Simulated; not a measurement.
# Te4Sb2Ag2, RPBE: a self-consistent calculation at fixed positions

Program: an electronic-structure code (development build), plane waves with its own PAW datasets. The cell is strained, with displaced atoms. It was generated, and needn't be a real material.

## Input

Lengths are in Å, energies in eV and positions fractional. Keys for the starting density, mixing and convergence are left out.

```yaml
crystal:
  lattice:
    - [8.422117, -0.07262, 0.004807]
    - [-0.03631, 4.245872, 0.022363]
    - [0.003399, 0.031627, 6.367768]
  atoms:
    - { symbol: Te, position: [0.989699, 0.931502, 0.96608] }
    - { symbol: Te, position: [0.507184, 0.0451, 0.984539] }
    - { symbol: Te, position: [0.250452, 0.499036, 0.498422] }
    - { symbol: Te, position: [0.769138, 0.414587, 0.537641] }
    - { symbol: Sb, position: [0.013974, 0.054563, 0.530905] }
    - { symbol: Sb, position: [0.468494, 0.03365, 0.477602] }
    - { symbol: Ag, position: [0.212782, 0.473791, 0.983238] }
    - { symbol: Ag, position: [0.741367, 0.455077, 0.965543] }
kpoints:
  mp_grid: { grid: [2, 4, 3], shift: [0.5, 0.0, 0.5] }
magnetization:
  spin_polarized: false
scf:
  occupations: { method: fermi_dirac }
  lower_state_search: "off"
hamiltonian:
  pseudopotentials: { kind: paw }
  xc: rpbe
basis:
  ecutwfc: 420
```

## Result

- Free energy: -56137.3553 eV per cell, -7017.1694 eV per atom (its zero depends on the PAW datasets)
- Energy extrapolated to zero smearing: -56137.2934 eV per cell
- Valence electrons: 132
- k-points at the start of the run: 12
- Spin: not polarised

Electrons near each atom are the smooth valence density's integral over a sphere (radii in Å: Te 1.40, Sb 1.40, Ag 1.40). The spheres may overlap, only waves up to 11 Å⁻¹ are summed, and the values aren't ionic charges.

| Atom | Electrons |
|---|---|
| Te 1 | 14.13 |
| Te 2 | 14.07 |
| Te 3 | 14.20 |
| Te 4 | 14.18 |
| Sb 5 | 13.17 |
| Sb 6 | 13.03 |
| Ag 7 | 17.95 |
| Ag 8 | 18.06 |

Long-wave Fourier components of the smooth valence density, as the integral over the cell of the density times exp(-iG·r), in electrons:

| h k l | d, Å | Re | Im |
|---|---|---|---|
| 1 0 0 | 8.421 | 5.07 | -1.91 |
| 0 0 1 | 6.367 | 8.49 | 13.6 |
| 1 0 1 | 5.082 | -4.27 | 11.3 |
| 1 0 -1 | 5.076 | 6.36 | -0.71 |
| 0 1 0 | 4.245 | -8.23 | -17.3 |
| 2 0 0 | 4.211 | -7.40 | -2.82 |
| 1 -1 0 | 3.817 | -11.0 | -5.54 |
| 1 1 0 | 3.765 | 1.90 | 5.35 |
| 0 1 1 | 3.549 | -4.47 | 3.08 |
| 0 1 -1 | 3.516 | -8.58 | 8.83 |
| 2 0 1 | 3.514 | -2.11 | -14.8 |
| 2 0 -1 | 3.510 | -4.19 | -9.26 |
| 1 -1 -1 | 3.287 | -2.29 | -8.10 |
| 1 -1 1 | 3.262 | 4.42 | -4.41 |

This state isn't known to be the ground state.
